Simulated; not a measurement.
# Ir4Sm6Si4, PBE: a self-consistent calculation at fixed positions

Program: an electronic-structure code (development build), plane waves with its own PAW datasets. The cell is strained, with displaced atoms. It was generated, and needn't be a real material.

## Input

Lengths are in Å, energies in eV and positions fractional. Keys for the starting density, mixing and convergence are left out.

```yaml
crystal:
  lattice:
    - [3.996729, 0.006715, 0.109039]
    - [1.989683, -5.176856, 0.116734]
    - [-0.353322, 0.155933, -13.778631]
  atoms:
    - { symbol: Ir, position: [0.803044, 0.325321, 0.75263] }
    - { symbol: Ir, position: [0.191041, 0.66394, 0.243974] }
    - { symbol: Sm, position: [0.529545, 0.969491, 0.750714] }
    - { symbol: Sm, position: [0.466076, 0.030912, 0.249485] }
    - { symbol: Si, position: [0.952808, 0.096683, 0.909446] }
    - { symbol: Si, position: [0.057109, 0.892948, 0.409527] }
    - { symbol: Si, position: [0.031472, 0.881009, 0.075888] }
    - { symbol: Si, position: [0.910897, 0.10685, 0.593193] }
    - { symbol: Ir, position: [0.461842, 0.008422, 0.008134] }
    - { symbol: Ir, position: [0.528159, 0.962646, 0.503821] }
    - { symbol: Sm, position: [0.250814, 0.491611, 0.888463] }
    - { symbol: Sm, position: [0.757822, 0.471291, 0.403166] }
    - { symbol: Sm, position: [0.793299, 0.44993, 0.104987] }
    - { symbol: Sm, position: [0.238402, 0.531623, 0.588039] }
kpoints:
  mp_grid: { grid: [5, 4, 2], shift: [0.5, 0.0, 0.5] }
magnetization:
  spin_polarized: false
scf:
  occupations: { method: fermi_dirac }
  lower_state_search: "off"
hamiltonian:
  pseudopotentials: { kind: paw }
  xc: pbe
basis:
  ecutwfc: 420
```

## Result

- Free energy: -99736.0114 eV per cell, -7124.0008 eV per atom (its zero depends on the PAW datasets)
- Energy extrapolated to zero smearing: -99733.9135 eV per cell
- Valence electrons: 180
- k-points at the start of the run: 20
- Spin: not polarised

Electrons near each atom are the smooth valence density's integral over a sphere (radii in Å: Ir 1.40, Sm 1.40, Si 1.40). The spheres may overlap, only waves up to 11 Å⁻¹ are summed, and the values aren't ionic charges.

| Atom | Electrons |
|---|---|
| Ir 1 | 16.22 |
| Ir 2 | 16.10 |
| Sm 3 | 13.92 |
| Sm 4 | 13.86 |
| Si 5 | 3.85 |
| Si 6 | 3.78 |
| Si 7 | 3.94 |
| Si 8 | 3.86 |
| Ir 9 | 16.29 |
| Ir 10 | 16.25 |
| Sm 11 | 13.86 |
| Sm 12 | 13.84 |
| Sm 13 | 13.79 |
| Sm 14 | 13.80 |

Long-wave Fourier components of the smooth valence density, as its integral over the cell times exp(-iG·r), in electrons:

| h k l | d, Å | Re | Im |
|---|---|---|---|
| 0 0 1 | 13.761 | -0.59 | -0.30 |
| 0 0 2 | 6.880 | -5.24 | -1.82 |
| 0 1 0 | 5.179 | -2.16 | -2.00 |
| 0 1 -1 | 4.885 | -16.5 | -7.77 |
| 0 1 1 | 4.810 | 19.8 | -6.58 |
| 0 0 3 | 4.587 | -8.57 | -1.51 |
| 0 1 -2 | 4.185 | 2.83 | 4.99 |
| 0 1 2 | 4.092 | 7.17 | -0.05 |
| 1 0 0 | 3.731 | -25.0 | -0.71 |
| 1 1 0 | 3.720 | -19.6 | -1.59 |
| 1 1 -1 | 3.645 | 3.52 | -2.65 |
| 1 0 -1 | 3.639 | 5.44 | -3.28 |
| 1 0 1 | 3.564 | -2.00 | -6.65 |
| 1 1 1 | 3.540 | -7.09 | -0.93 |

This state isn't known to be the ground state.
